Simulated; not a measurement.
# Ba6As4, r2SCAN: a self-consistent calculation at fixed positions

Program: an electronic-structure code (development build), plane waves with its own PAW datasets. The cell is a known structure type with other elements put in, at an estimated volume. It was generated, and needn't be a real material.

## Input

Lengths are in Å, energies in eV and positions fractional. Keys for the starting density, mixing and convergence are left out.

```yaml
crystal:
  lattice:
    - [7.379399, 0.0, 0.0]
    - [0.0, 7.379399, 0.0]
    - [0.0, 0.0, 7.379399]
  atoms:
    - { symbol: Ba, position: [0.0, 0.5, 0.5] }
    - { symbol: Ba, position: [0.0, 0.5, 0.0] }
    - { symbol: Ba, position: [0.5, 0.0, 0.5] }
    - { symbol: Ba, position: [0.0, 0.0, 0.5] }
    - { symbol: Ba, position: [0.5, 0.0, 0.0] }
    - { symbol: Ba, position: [0.5, 0.5, 0.0] }
    - { symbol: As, position: [0.25, 0.25, 0.25] }
    - { symbol: As, position: [0.25, 0.75, 0.75] }
    - { symbol: As, position: [0.75, 0.75, 0.25] }
    - { symbol: As, position: [0.75, 0.25, 0.75] }
kpoints:
  mp_grid: { grid: [3, 3, 3], shift: [0.0, 0.0, 0.0] }
magnetization:
  spin_polarized: false
scf:
  occupations: { method: fermi_dirac }
  lower_state_search: "off"
hamiltonian:
  pseudopotentials: { kind: paw }
  xc: r2scan
basis:
  ecutwfc: 500
```

## Result

- Free energy: -55255.3782 eV per cell, -5525.5378 eV per atom (its zero depends on the PAW datasets)
- Energy extrapolated to zero smearing: -55255.3767 eV per cell
- Valence electrons: 120
- k-points at the start of the run: 4
- Spin: not polarised

Electrons near each atom are the smooth valence density's integral over a sphere (radii in Å: Ba 1.40, As 1.40). The spheres may overlap, only waves up to 11 Å⁻¹ are summed, and the values aren't ionic charges.

| Atom | Electrons |
|---|---|
| Ba 1 | 7.41 |
| Ba 2 | 7.41 |
| Ba 3 | 7.41 |
| Ba 4 | 7.41 |
| Ba 5 | 7.41 |
| Ba 6 | 7.41 |
| As 7 | 14.16 |
| As 8 | 14.16 |
| As 9 | 14.16 |
| As 10 | 14.16 |

Long-wave Fourier components of the smooth valence density, as its integral over the cell times exp(-iG·r), in electrons:

| h k l | d, Å | Re | Im |
|---|---|---|---|
| 0 1 1 | 5.218 | -13.0 | 0.00 |
| 0 1 -1 | 5.218 | -13.0 | 0.00 |
| 1 0 1 | 5.218 | -13.0 | 0.00 |
| 1 0 -1 | 5.218 | -13.0 | 0.00 |
| 1 1 0 | 5.218 | -13.0 | 0.00 |
| 1 -1 0 | 5.218 | -13.0 | 0.00 |
| 1 1 1 | 4.261 | 0.00 | 49.7 |
| 1 1 -1 | 4.261 | 0.00 | -49.7 |
| 1 -1 1 | 4.261 | 0.00 | -49.7 |
| 1 -1 -1 | 4.261 | 0.00 | 49.7 |
| 0 0 2 | 3.690 | -17.7 | 0.00 |
| 0 2 0 | 3.690 | -17.7 | 0.00 |
| 2 0 0 | 3.690 | -17.7 | 0.00 |
| 1 1 2 | 3.013 | -6.83 | 0.00 |

This state isn't known to be the ground state.
